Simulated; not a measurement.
# Ni4Yb2, PBE +U: a self-consistent calculation at fixed positions

Program: an electronic-structure code (development build), plane waves with its own PAW datasets. The cell is a known structure type with other elements put in, at an estimated volume. It was generated, and needn't be a real material.

## Input

Lengths are in Å, energies in eV and positions fractional. Keys for the starting density, mixing and convergence are left out.

```yaml
crystal:
  lattice:
    - [-2.08483977, 3.35197109, 3.58858668]
    - [4.16967854, 0.0, 0.0]
    - [2.08483977, 3.35197109, -3.58858668]
  atoms:
    - { symbol: Ni, position: [0.216, 0.165, 0.886], spin: 2.0 }
    - { symbol: Ni, position: [0.614, 0.165, 0.284], spin: 2.0 }
    - { symbol: Ni, position: [0.784, 0.835, 0.114], spin: 2.0 }
    - { symbol: Ni, position: [0.386, 0.835, 0.716], spin: 2.0 }
    - { symbol: Yb, position: [0.788, 0.538, 0.712], spin: 1.0 }
    - { symbol: Yb, position: [0.212, 0.462, 0.288], spin: 1.0 }
kpoints:
  mp_grid: { grid: [4, 5, 4], shift: [0.0, 0.0, 0.0] }
magnetization:
  spin_polarized: true
scf:
  occupations: { method: fermi_dirac }
hamiltonian:
  pseudopotentials: { kind: paw }
  xc: pbe
  hubbard:
    projectors: all-electron-ortho-atomic
    sites: [{ species: Yb, l: f, u_eff: 3.57 }]
basis:
  ecutwfc: 420
```

## Result

- Free energy: -50949.0367 eV per cell, -8491.5061 eV per atom (its zero depends on the PAW datasets)
- Energy extrapolated to zero smearing: -50948.8717 eV per cell
- Valence electrons: 120
- k-points at the start of the run: 27
- Spin: collinear, with every site's spin moment under 0.01 μB

Electrons near each atom are the smooth valence density's integral over a sphere (radii in Å: Ni 1.38, Yb 1.40). The spheres may overlap, only waves up to 11 Å⁻¹ are summed, and the values aren't ionic charges.

| Atom | Electrons |
|---|---|
| Ni 1 | 17.63 |
| Ni 2 | 17.63 |
| Ni 3 | 17.63 |
| Ni 4 | 17.63 |
| Yb 5 | 22.13 |
| Yb 6 | 22.13 |

Long-wave Fourier components of the smooth valence density, as the integral over the cell of the density times exp(-iG·r), in electrons:

| h k l | d, Å | Re | Im |
|---|---|---|---|
| 0 0 1 | 4.899 | 7.80 | 0.00 |
| 1 0 0 | 4.899 | -7.80 | 0.00 |
| 0 1 0 | 3.605 | -5.29 | 0.00 |
| 1 -1 -1 | 3.605 | -5.29 | 0.00 |
| 1 0 -1 | 3.589 | 3.88 | 0.00 |
| 1 0 1 | 3.352 | 10.8 | 0.00 |
| 0 1 -1 | 2.520 | 27.1 | 0.00 |
| 1 1 0 | 2.520 | -27.1 | 0.00 |
| 1 -1 -2 | 2.520 | 27.1 | 0.00 |
| 2 -1 -1 | 2.520 | -27.1 | 0.00 |
| 0 1 2 | 2.455 | 47.8 | 0.00 |
| 2 -1 0 | 2.455 | 47.8 | 0.00 |
| 1 1 1 | 2.455 | 47.8 | 0.00 |
| 1 -1 1 | 2.455 | 47.8 | 0.00 |

This state isn't known to be the ground state.
